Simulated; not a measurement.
# CuSe, r2SCANh: a self-consistent calculation at fixed positions

Program: an electronic-structure code (development build), plane waves with its own PAW datasets. The cell is a known structure type with other elements put in, then strained and with its atoms displaced. It was generated, and needn't be a real material.

## Input

Lengths are in Å, energies in eV and positions fractional. Keys for the starting density, mixing and convergence are left out.

```yaml
crystal:
  lattice:
    - [0.034728, 2.703035, 2.657172]
    - [2.738666, -0.000671, 2.692572]
    - [2.733518, 2.733285, 0.004478]
  atoms:
    - { symbol: Cu, position: [0.005669, 0.069924, 0.998573], spin: 1.0 }
    - { symbol: Se, position: [0.465022, 0.489432, 0.51989] }
kpoints:
  mp_grid: { grid: [4, 4, 4], shift: [0, 0, 0] }
magnetization:
  spin_polarized: true
scf:
  occupations: { method: fermi_dirac }
hamiltonian:
  pseudopotentials: { kind: paw }
  xc: r2scanh
basis:
  ecutwfc: 500
```

## Result

The hybrid ran on the mesh above. Its free energy and density were then corrected to a 6×6×6 mesh, by adding the change that an r2SCAN run showed between the two meshes.

- Free energy: -12108.0055 eV per cell, -6054.0027 eV per atom (its zero depends on the PAW datasets)
- Valence electrons: 35
- k-points at the start of the run: 36
- Spin: collinear, with every site's spin moment under 0.01 μB

Electrons near each atom are the smooth valence density's integral over a sphere (radii in Å: Cu 1.40, Se 1.40). The spheres may overlap, only waves up to 11 Å⁻¹ are summed, and the values aren't ionic charges.

| Atom | Electrons |
|---|---|
| Cu 1 | 18.31 |
| Se 2 | 14.96 |

Long-wave Fourier components of the smooth valence density, as the integral over the cell of the density times exp(-iG·r), in electrons:

| h k l | d, Å | Re | Im |
|---|---|---|---|
| 0 1 0 | 3.137 | 2.27 | -7.09 |
| 1 1 1 | 3.136 | 2.22 | -8.50 |
| 0 0 1 | 3.129 | 3.75 | 1.54 |
| 1 0 0 | 3.083 | 3.91 | -2.96 |
| 0 1 1 | 2.718 | 22.7 | -6.41 |
| 1 0 1 | 2.718 | 23.9 | 0.58 |
| 1 1 0 | 2.672 | 21.8 | -3.54 |
| 1 1 2 | 1.933 | 17.5 | -4.66 |
| 1 2 1 | 1.920 | 14.1 | -7.07 |
| 0 1 -1 | 1.917 | 17.3 | -3.41 |
| 1 -1 0 | 1.912 | 17.5 | 5.48 |
| 2 1 1 | 1.895 | 16.4 | -2.57 |
| 1 0 -1 | 1.892 | 17.8 | 1.98 |
| 1 2 2 | 1.647 | -0.24 | -8.20 |

This state isn't known to be the ground state.
